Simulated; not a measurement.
# Ni2Cr4O8, PBE +U: a self-consistent calculation at fixed positions

Program: an electronic-structure code (development build), plane waves with its own PAW datasets. The cell matches entry 2009226 of the Crystallography Open Database, at 0.963 times its volume per atom.

## Input

Lengths are in Å, energies in eV and positions fractional. Keys for the starting density, mixing and convergence are left out.

```yaml
crystal:
  lattice:
    - [0.0, 4.10329616, 4.10329616]
    - [4.10329616, 0.0, 4.10329616]
    - [4.10329616, 4.10329616, 0.0]
  atoms:
    - { symbol: Ni, position: [0.375, 0.375, 0.375] }
    - { symbol: Ni, position: [0.625, 0.625, 0.625] }
    - { symbol: Cr, position: [0.0, 0.0, 0.5] }
    - { symbol: Cr, position: [0.0, 0.5, 0.0] }
    - { symbol: Cr, position: [0.0, 0.0, 0.0] }
    - { symbol: Cr, position: [0.5, 0.0, 0.0] }
    - { symbol: O, position: [0.2386, 0.2385, 0.2385] }
    - { symbol: O, position: [0.2156, 0.7615, 0.7614] }
    - { symbol: O, position: [0.2385, 0.2386, 0.7844] }
    - { symbol: O, position: [0.7615, 0.2156, 0.7615] }
    - { symbol: O, position: [0.7844, 0.2385, 0.2385] }
    - { symbol: O, position: [0.7615, 0.7614, 0.7615] }
    - { symbol: O, position: [0.2385, 0.7844, 0.2386] }
    - { symbol: O, position: [0.7614, 0.7615, 0.2156] }
kpoints:
  mp_grid: { grid: [4, 4, 4], shift: [0.0, 0.0, 0.0] }
magnetization:
  spin_polarized: true
scf:
  occupations: { method: gaussian, width: 0.0187 }
hamiltonian:
  pseudopotentials: { kind: paw }
  xc: pbe
  hubbard:
    projectors: all-electron-ortho-atomic
    sites:
      - { species: Cr, l: d, u_eff: 1.32 }
      - { species: Ni, l: d, u_eff: 1.21 }
basis:
  ecutwfc: 420
```

## Result

- Free energy: -29728.0909 eV per cell, -2123.4351 eV per atom (its zero depends on the PAW datasets)
- Energy extrapolated to zero smearing: -29728.0909 eV per cell
- Valence electrons: 140
- k-points at the start of the run: 36 (the crystal's symmetry wasn't imposed)
- Spin: collinear
- Total spin moment of the cell: about 8.0 μB

Electrons near each atom are the smooth valence density's integral over a sphere (radii in Å: Ni 1.38, Cr 1.40, O 0.95). The spheres may overlap, only waves up to 11 Å⁻¹ are summed, and the values aren't ionic charges. The spin moments are the program's own, from other spheres that don't overlap.

| Atom | Electrons | Spin moment, μB |
|---|---|---|
| Ni 1 | 17.88 | -1.41 |
| Ni 2 | 17.88 | -1.41 |
| Cr 3 | 14.39 | 2.33 |
| Cr 4 | 14.39 | 2.34 |
| Cr 5 | 14.39 | 2.33 |
| Cr 6 | 14.40 | 2.34 |
| O 7 | 5.80 | -0.02 |
| O 8 | 5.79 | -0.06 |
| O 9 | 5.79 | -0.06 |
| O 10 | 5.79 | -0.06 |
| O 11 | 5.79 | -0.06 |
| O 12 | 5.79 | -0.06 |
| O 13 | 5.79 | -0.06 |
| O 14 | 5.80 | -0.02 |

Long-wave Fourier components of the smooth valence density, as its integral over the cell times exp(-iG·r), in electrons:

| h k l | d, Å | Re | Im |
|---|---|---|---|
| 0 0 1 | 4.738 | 5.49 | 0.01 |
| 0 1 0 | 4.738 | 5.45 | 0.00 |
| 1 0 0 | 4.738 | 5.45 | 0.00 |
| 1 1 1 | 4.738 | -5.49 | -0.01 |
| 1 1 0 | 4.103 | 0.03 | 0.00 |
| 0 1 -1 | 2.901 | 27.3 | 0.04 |
| 1 0 -1 | 2.901 | 27.3 | 0.04 |
| 1 1 2 | 2.901 | -27.2 | 0.08 |
| 1 2 1 | 2.901 | -27.3 | 0.04 |
| 1 -1 0 | 2.901 | 27.3 | 0.00 |
| 2 1 1 | 2.901 | -27.3 | 0.04 |
| 0 1 2 | 2.474 | 32.3 | -0.06 |
| 0 2 1 | 2.474 | 32.3 | 0.00 |
| 1 0 2 | 2.474 | 32.3 | -0.05 |

This state isn't known to be the ground state.
